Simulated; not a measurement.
# Pt2F12Zn2, r2SCAN: a self-consistent calculation at fixed positions

Program: an electronic-structure code (development build), plane waves with its own PAW datasets. The cell is a slab in vacuum. It was generated, and needn't be a real material.

## Input

Lengths are in Å, energies in eV and positions fractional. Keys for the starting density, mixing and convergence are left out.

```yaml
crystal:
  lattice:
    - [5.318202, 0.0, 0.0]
    - [-2.237399, -4.343672, 0.0]
    - [0.0, 0.0, 24.5109426]
  atoms:
    - { symbol: Pt, position: [0.88254, 0.158744, 0.40695898] }
    - { symbol: Pt, position: [0.635122, 0.565708, 0.5731978] }
    - { symbol: F, position: [0.573114, 0.884645, 0.44653441] }
    - { symbol: F, position: [0.302419, 0.265361, 0.60908737] }
    - { symbol: F, position: [0.660233, 0.328181, 0.38422594] }
    - { symbol: F, position: [0.390467, 0.701291, 0.55116613] }
    - { symbol: F, position: [0.688112, 0.886718, 0.34678389] }
    - { symbol: F, position: [0.454242, 0.257516, 0.51499257] }
    - { symbol: F, position: [0.214147, 0.426227, 0.37019335] }
    - { symbol: F, position: [0.922181, 0.776833, 0.53028763] }
    - { symbol: F, position: [0.114303, 0.980088, 0.42914384] }
    - { symbol: F, position: [0.826523, 0.348151, 0.59456768] }
    - { symbol: F, position: [0.043481, 0.43054, 0.4646711] }
    - { symbol: F, position: [0.783106, 0.819385, 0.63290818] }
    - { symbol: Zn, position: [0.255929, 0.84309, 0.48950998] }
    - { symbol: Zn, position: [0.97169, 0.224018, 0.65321611] }
kpoints:
  mp_grid: { grid: [4, 4, 1], shift: [0.5, 0.0, 0.0] }
magnetization:
  spin_polarized: false
scf:
  occupations: { method: fermi_dirac }
  lower_state_search: "off"
hamiltonian:
  pseudopotentials: { kind: paw }
  xc: r2scan
efield:
  axis: 3
  dipole_correction: true
basis:
  ecutwfc: 500
```

## Result

- Free energy: -41430.1489 eV per cell, -2589.3843 eV per atom (its zero depends on the PAW datasets)
- Energy extrapolated to zero smearing: -41429.9977 eV per cell
- Valence electrons: 144
- k-points at the start of the run: 8
- Spin: not polarised

Electrons near each atom are the smooth valence density's integral over a sphere (radii in Å: Pt 1.40, F 0.96, Zn 1.40). The spheres may overlap, only waves up to 11 Å⁻¹ are summed, and the values aren't ionic charges.

| Atom | Electrons |
|---|---|
| Pt 1 | 18.19 |
| Pt 2 | 18.59 |
| F 3 | 6.84 |
| F 4 | 6.79 |
| F 5 | 6.73 |
| F 6 | 6.89 |
| F 7 | 6.63 |
| F 8 | 6.77 |
| F 9 | 6.68 |
| F 10 | 6.93 |
| F 11 | 6.81 |
| F 12 | 6.85 |
| F 13 | 6.85 |
| F 14 | 6.86 |
| Zn 15 | 12.28 |
| Zn 16 | 11.67 |

Long-wave Fourier components of the smooth valence density, as its integral over the cell times exp(-iG·r), in electrons:

| h k l | d, Å | Re | Im |
|---|---|---|---|
| 0 0 1 | 24.511 | -119 | 2.31 |
| 0 0 2 | 12.255 | 60.6 | -2.30 |
| 0 0 3 | 8.170 | -1.11 | 0.32 |
| 0 0 4 | 6.128 | -30.9 | 1.11 |
| 0 0 5 | 4.902 | 29.9 | -0.06 |
| 1 0 0 | 4.728 | 8.10 | 16.7 |
| 1 0 1 | 4.642 | -5.97 | -9.84 |
| 1 0 -1 | 4.642 | -1.95 | -10.3 |
| 1 0 2 | 4.411 | -0.95 | 0.49 |
| 1 0 -2 | 4.411 | -9.01 | -11.3 |
| 0 1 0 | 4.344 | 0.52 | -9.18 |
| 1 -1 0 | 4.338 | 8.59 | 18.0 |
| 0 1 1 | 4.277 | -0.88 | -6.77 |
| 0 1 -1 | 4.277 | 1.59 | 13.6 |

This state isn't known to be the ground state.
